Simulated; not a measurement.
# P2Cd2Sb, PBE: a self-consistent calculation at fixed positions

Program: an electronic-structure code (development build), plane waves with its own PAW datasets. The cell is a slab in vacuum. It was generated, and needn't be a real material.

## Input

Lengths are in Å, energies in eV and positions fractional. Keys for the starting density, mixing and convergence are left out.

```yaml
crystal:
  lattice:
    - [6.890829, 0.0, 0.0]
    - [0.011911, -4.160825, 0.0]
    - [0.0, 0.0, 15.629337]
  atoms:
    - { symbol: P, position: [0.263919, 0.446054, 0.091527] }
    - { symbol: P, position: [0.734751, 0.897255, 0.199368] }
    - { symbol: Cd, position: [0.639541, 0.309971, 0.11347] }
    - { symbol: Cd, position: [0.354721, 0.952494, 0.195316] }
    - { symbol: Sb, position: [0.036541, 0.995142, 0.047716] }
kpoints:
  mp_grid: { grid: [3, 4, 1], shift: [0.5, 0.5, 0.0] }
magnetization:
  spin_polarized: false
scf:
  occupations: { method: fermi_dirac }
  lower_state_search: "off"
hamiltonian:
  pseudopotentials: { kind: paw }
  xc: pbe
basis:
  ecutwfc: 420
```

## Result

- Free energy: -24501.6296 eV per cell, -4900.3259 eV per atom (its zero depends on the PAW datasets)
- Energy extrapolated to zero smearing: -24501.5710 eV per cell
- Valence electrons: 65
- k-points at the start of the run: 6
- Spin: not polarised

Electrons near each atom are the smooth valence density's integral over a sphere (radii in Å: P 1.39, Cd 1.40, Sb 1.40). The spheres may overlap, only waves up to 11 Å⁻¹ are summed, and the values aren't ionic charges.

| Atom | Electrons |
|---|---|
| P 1 | 4.38 |
| P 2 | 4.35 |
| Cd 3 | 18.88 |
| Cd 4 | 18.72 |
| Sb 5 | 12.95 |

Long-wave Fourier components of the smooth valence density, as its integral over the cell times exp(-iG·r), in electrons:

| h k l | d, Å | Re | Im |
|---|---|---|---|
| 0 0 1 | 15.629 | 41.0 | -42.9 |
| 0 0 2 | 7.815 | -2.26 | -44.5 |
| 1 0 0 | 6.891 | -10.7 | -3.32 |
| 1 0 1 | 6.305 | -4.28 | 15.4 |
| 1 0 -1 | 6.305 | 2.67 | -14.0 |
| 0 0 3 | 5.210 | -20.0 | -16.6 |
| 1 0 2 | 5.168 | 18.2 | 17.0 |
| 1 0 -2 | 5.168 | 14.6 | -5.68 |
| 0 1 0 | 4.161 | 19.9 | -9.01 |
| 1 0 3 | 4.156 | 31.0 | -3.97 |
| 1 0 -3 | 4.156 | 10.5 | 5.35 |
| 0 1 1 | 4.021 | 5.44 | -23.6 |
| 0 1 -1 | 4.021 | 13.5 | 4.79 |
| 0 0 4 | 3.907 | -9.14 | 1.63 |

This state isn't known to be the ground state.
